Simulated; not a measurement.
# RbZn4As3, a composed functional: a self-consistent calculation at fixed positions

Program: an electronic-structure code (development build), plane waves with its own PAW datasets. The cell is a slab in vacuum. It was generated, and needn't be a real material.

## Input

Lengths are in Å, energies in eV and positions fractional. Keys for the starting density, mixing and convergence are left out.

```yaml
crystal:
  lattice:
    - [10.365788, 0.0, 0.0]
    - [-0.226237, 4.13807, 0.0]
    - [0.0, 0.0, 14.831493]
  atoms:
    - { symbol: Rb, position: [0.482862, 0.964432, 0.205462] }
    - { symbol: Zn, position: [0.151557, 0.087199, 0.074409] }
    - { symbol: Zn, position: [0.160844, 0.565587, 0.20735] }
    - { symbol: Zn, position: [0.815075, 0.031112, 0.058503] }
    - { symbol: Zn, position: [0.831543, 0.511269, 0.214694] }
    - { symbol: As, position: [0.31146, 0.446535, 0.07849] }
    - { symbol: As, position: [0.721294, 0.527171, 0.061479] }
    - { symbol: As, position: [0.009091, 0.981626, 0.181127] }
kpoints:
  mp_grid: { grid: [2, 4, 1], shift: [0.5, 0.0, 0.0] }
magnetization:
  spin_polarized: false
scf:
  occupations: { method: fermi_dirac }
  lower_state_search: "off"
hamiltonian:
  pseudopotentials: { kind: paw }
  xc: { exchange: { slater: 0.67, rpw86: 0.33 }, correlation: pbe }
basis:
  ecutwfc: 420
```

## Result

- Free energy: -30573.5774 eV per cell, -3821.6972 eV per atom (its zero depends on the PAW datasets)
- Energy extrapolated to zero smearing: -30573.5202 eV per cell
- Valence electrons: 102
- k-points at the start of the run: 4
- Spin: not polarised

Electrons near each atom are the smooth valence density's integral over a sphere (radii in Å: Rb 1.40, Zn 1.40, As 1.40). The spheres may overlap, only waves up to 11 Å⁻¹ are summed, and the values aren't ionic charges.

| Atom | Electrons |
|---|---|
| Rb 1 | 7.44 |
| Zn 2 | 11.57 |
| Zn 3 | 11.16 |
| Zn 4 | 11.38 |
| Zn 5 | 11.00 |
| As 6 | 14.06 |
| As 7 | 14.12 |
| As 8 | 14.17 |

Long-wave Fourier components of the smooth valence density, as its integral over the cell times exp(-iG·r), in electrons:

| h k l | d, Å | Re | Im |
|---|---|---|---|
| 0 0 1 | 14.832 | 62.5 | -66.5 |
| 1 0 0 | 10.350 | 21.3 | 0.58 |
| 1 0 1 | 8.488 | 6.85 | -15.9 |
| 1 0 -1 | 8.488 | 12.0 | 19.6 |
| 0 0 2 | 7.416 | -2.56 | -63.1 |
| 1 0 2 | 6.028 | -13.4 | -8.29 |
| 1 0 -2 | 6.028 | -6.93 | 18.8 |
| 2 0 0 | 5.175 | -22.6 | 1.70 |
| 0 0 3 | 4.944 | -18.5 | -20.8 |
| 2 0 1 | 4.886 | -23.4 | 6.21 |
| 2 0 -1 | 4.886 | -24.4 | -3.63 |
| 1 0 3 | 4.461 | -13.1 | 12.7 |
| 1 0 -3 | 4.461 | -12.3 | 4.30 |
| 2 0 2 | 4.244 | -23.9 | 15.8 |

This state isn't known to be the ground state.
